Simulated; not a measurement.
# PdI, r2SCAN0: a self-consistent calculation at fixed positions

Program: an electronic-structure code (development build), plane waves with its own PAW datasets. The cell is a known structure type with other elements put in, at an estimated volume. It was generated, and needn't be a real material.

## Input

Lengths are in Å, energies in eV and positions fractional. Keys for the starting density, mixing and convergence are left out.

```yaml
crystal:
  lattice:
    - [0.0, 2.85432899, 2.85432899]
    - [2.85432899, 0.0, 2.85432899]
    - [2.85432899, 2.85432899, 0.0]
  atoms:
    - { symbol: Pd, position: [0.0, 0.0, 0.0], spin: 1.0 }
    - { symbol: I, position: [0.5, 0.5, 0.5] }
kpoints:
  mp_grid: { grid: [6, 6, 6], shift: [0, 0, 0] }
magnetization:
  spin_polarized: true
scf:
  occupations: { method: fermi_dirac }
hamiltonian:
  pseudopotentials: { kind: paw }
  xc: r2scan0
basis:
  ecutwfc: 500
```

## Result

- Free energy: -14512.8191 eV per cell, -7256.4096 eV per atom (its zero depends on the PAW datasets)
- Energy extrapolated to zero smearing: -14512.8157 eV per cell
- Valence electrons: 35
- k-points at the start of the run: 16
- Spin: collinear
- Total spin moment of the cell: about 0.6 μB

Electrons near each atom are the smooth valence density's integral over a sphere (radii in Å: Pd 1.40, I 1.40). The spheres may overlap, only waves up to 11 Å⁻¹ are summed, and the values aren't ionic charges. The spin moments are the program's own, from other spheres that don't overlap.

| Atom | Electrons | Spin moment, μB |
|---|---|---|
| Pd 1 | 17.26 | 0.37 |
| I 2 | 15.13 | 0.15 |

Long-wave Fourier components of the smooth valence density, as its integral over the cell times exp(-iG·r), in electrons:

| h k l | d, Å | Re | Im |
|---|---|---|---|
| 0 0 1 | 3.296 | 1.68 | 0.00 |
| 0 1 0 | 3.296 | 1.68 | 0.00 |
| 1 0 0 | 3.296 | 1.68 | 0.00 |
| 1 1 1 | 3.296 | 1.68 | 0.00 |
| 0 1 1 | 2.854 | 20.9 | 0.00 |
| 1 0 1 | 2.854 | 20.9 | 0.00 |
| 1 1 0 | 2.854 | 20.9 | 0.00 |
| 0 1 -1 | 2.018 | 14.1 | 0.00 |
| 1 0 -1 | 2.018 | 14.1 | 0.00 |
| 1 1 2 | 2.018 | 14.1 | 0.00 |
| 1 2 1 | 2.018 | 14.1 | 0.00 |
| 1 -1 0 | 2.018 | 14.1 | 0.00 |
| 2 1 1 | 2.018 | 14.1 | 0.00 |
| 0 1 2 | 1.721 | 0.55 | 0.00 |

This state isn't known to be the ground state.
